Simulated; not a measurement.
# FO5CoReSr2, a composed functional: a self-consistent calculation at fixed positions

Program: an electronic-structure code (development build), plane waves with its own PAW datasets. The cell is a crystal's, with a point defect. It was generated, and needn't be a real material.

## Input

Lengths are in Å, energies in eV and positions fractional. Keys for the starting density, mixing and convergence are left out.

```yaml
crystal:
  lattice:
    - [0.011195, 5.455415, -0.018696]
    - [5.54167, 0.011195, -0.041366]
    - [2.805996, 2.746667, -3.985894]
  atoms:
    - { symbol: F, position: [0.210801, 0.287475, 0.988106] }
    - { symbol: O, position: [0.27546, 0.786499, 0.004993] }
    - { symbol: O, position: [0.736892, 0.706765, 0.049776] }
    - { symbol: O, position: [0.70477, 0.242586, 0.99704] }
    - { symbol: Co, position: [0.957521, 0.993522, 0.01405] }
    - { symbol: Re, position: [0.500664, 0.482703, 0.010744] }
    - { symbol: Sr, position: [0.727551, 0.2365, 0.539732] }
    - { symbol: Sr, position: [0.222143, 0.800666, 0.499252] }
    - { symbol: O, position: [0.239784, 0.262531, 0.482505] }
    - { symbol: O, position: [0.733825, 0.740679, 0.504033] }
kpoints:
  mp_grid: { grid: [4, 4, 5], shift: [0.0, 0.5, 0.5] }
magnetization:
  spin_polarized: false
scf:
  occupations: { method: fermi_dirac }
  lower_state_search: "off"
hamiltonian:
  pseudopotentials: { kind: paw }
  xc:
    exchange: { pbe: { weight: 1.0, kappa: 1.023, mu: 0.1812 } }
    correlation: pbe
basis:
  ecutwfc: 420
```

## Result

- Free energy: -26607.7566 eV per cell, -2660.7757 eV per atom (its zero depends on the PAW datasets)
- Energy extrapolated to zero smearing: -26607.6061 eV per cell
- Valence electrons: 89
- k-points at the start of the run: 40
- Spin: not polarised

Electrons near each atom are the smooth valence density's integral over a sphere (radii in Å: F 0.96, O 0.95, Co 1.39, Re 1.40, Sr 1.40). The spheres may overlap, only waves up to 11 Å⁻¹ are summed, and the values aren't ionic charges.

| Atom | Electrons |
|---|---|
| F 1 | 6.78 |
| O 2 | 5.67 |
| O 3 | 5.75 |
| O 4 | 5.90 |
| Co 5 | 17.31 |
| Re 6 | 14.89 |
| Sr 7 | 8.10 |
| Sr 8 | 8.10 |
| O 9 | 5.76 |
| O 10 | 5.71 |

Long-wave Fourier components of the smooth valence density, as its integral over the cell times exp(-iG·r), in electrons:

| h k l | d, Å | Re | Im |
|---|---|---|---|
| 0 1 1 | 4.571 | 3.52 | -1.76 |
| 0 1 0 | 4.507 | 4.15 | -1.79 |
| 1 0 1 | 4.505 | 1.48 | 2.29 |
| 1 0 0 | 4.477 | 1.81 | 2.98 |
| 0 0 1 | 3.955 | 23.0 | -2.06 |
| 1 1 1 | 3.895 | 20.2 | 4.48 |
| 1 -1 0 | 3.880 | 22.7 | -0.01 |
| 1 1 2 | 2.797 | 17.9 | -1.75 |
| 1 -1 -1 | 2.778 | 18.7 | 7.42 |
| 0 2 1 | 2.771 | 18.5 | 0.97 |
| 1 -1 1 | 2.762 | 18.3 | -0.17 |
| 1 1 0 | 2.754 | 17.2 | 2.31 |
| 2 0 1 | 2.728 | 18.3 | 4.86 |
| 0 1 2 | 2.395 | 7.16 | -2.53 |

This state isn't known to be the ground state.
